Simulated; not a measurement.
# Li4Ru4B4, PBE: a self-consistent calculation at fixed positions

Program: an electronic-structure code (development build), plane waves with its own PAW datasets. The cell is a known structure type with other elements put in, then strained and with its atoms displaced. It was generated, and needn't be a real material.

## Input

Lengths are in Å, energies in eV and positions fractional. Keys for the starting density, mixing and convergence are left out.

```yaml
crystal:
  lattice:
    - [0.030696, 4.568773, 3.131082]
    - [0.036453, -4.628303, 3.220182]
    - [5.115437, 0.026474, -3.118179]
  atoms:
    - { symbol: Li, position: [0.47236, 0.482245, 0.998739], spin: 0.0 }
    - { symbol: Li, position: [0.974875, 0.493263, 0.494458], spin: 0.0 }
    - { symbol: Li, position: [0.963858, 0.485016, 0.991285], spin: 0.0 }
    - { symbol: Li, position: [0.978621, 0.975055, 0.472479], spin: 0.0 }
    - { symbol: Ru, position: [0.475497, 0.245651, 0.522426], spin: 2.0 }
    - { symbol: Ru, position: [0.228086, 0.002764, 0.99581], spin: 2.0 }
    - { symbol: Ru, position: [0.474189, 0.728494, 0.491222], spin: 2.0 }
    - { symbol: Ru, position: [0.751702, 0.007349, 0.01221], spin: 2.0 }
    - { symbol: B, position: [0.187351, 0.264075, 0.215934], spin: 0.0 }
    - { symbol: B, position: [0.540994, 0.955023, 0.239586], spin: 0.0 }
    - { symbol: B, position: [0.800592, 0.691696, 0.735202], spin: 0.0 }
    - { symbol: B, position: [0.455552, 0.066335, 0.758047], spin: 0.0 }
kpoints:
  mp_grid: { grid: [4, 4, 4], shift: [0.5, 0.5, 0.0] }
magnetization:
  spin_polarized: true
scf:
  occupations: { method: fermi_dirac }
hamiltonian:
  pseudopotentials: { kind: paw }
  xc: pbe
basis:
  ecutwfc: 420
```

## Result

- Free energy: -24958.5523 eV per cell, -2079.8794 eV per atom (its zero depends on the PAW datasets)
- Energy extrapolated to zero smearing: -24958.4441 eV per cell
- Valence electrons: 88
- k-points at the start of the run: 32
- Spin: collinear, with every site's spin moment under 0.01 μB

Electrons near each atom are the smooth valence density's integral over a sphere (radii in Å: Li 1.40, Ru 1.40, B 1.15). The spheres may overlap, only waves up to 11 Å⁻¹ are summed, and the values aren't ionic charges.

| Atom | Electrons |
|---|---|
| Li 1 | 2.94 |
| Li 2 | 2.88 |
| Li 3 | 2.89 |
| Li 4 | 2.93 |
| Ru 5 | 15.56 |
| Ru 6 | 15.82 |
| Ru 7 | 15.36 |
| Ru 8 | 15.60 |
| B 9 | 3.58 |
| B 10 | 3.04 |
| B 11 | 3.04 |
| B 12 | 3.22 |

Long-wave Fourier components of the smooth valence density, as its integral over the cell times exp(-iG·r), in electrons:

| h k l | d, Å | Re | Im |
|---|---|---|---|
| 0 0 1 | 5.148 | 0.69 | 0.17 |
| 0 1 0 | 4.728 | 22.9 | -1.60 |
| 1 0 0 | 4.659 | -21.6 | -3.09 |
| 0 1 -1 | 4.658 | 22.8 | -0.55 |
| 1 -1 0 | 4.598 | 2.93 | -0.88 |
| 1 0 -1 | 4.595 | 23.6 | 4.46 |
| 1 -1 -1 | 3.431 | -6.81 | 0.45 |
| 1 -1 1 | 3.428 | 7.42 | 0.18 |
| 1 1 -1 | 3.175 | 1.83 | 0.37 |
| 0 1 1 | 2.901 | 16.4 | -2.78 |
| 1 0 1 | 2.884 | 15.2 | 0.95 |
| 0 1 -2 | 2.852 | 15.6 | 0.46 |
| 1 0 -2 | 2.838 | -12.5 | -4.52 |
| 1 1 0 | 2.729 | -2.08 | 0.06 |

This state isn't known to be the ground state.
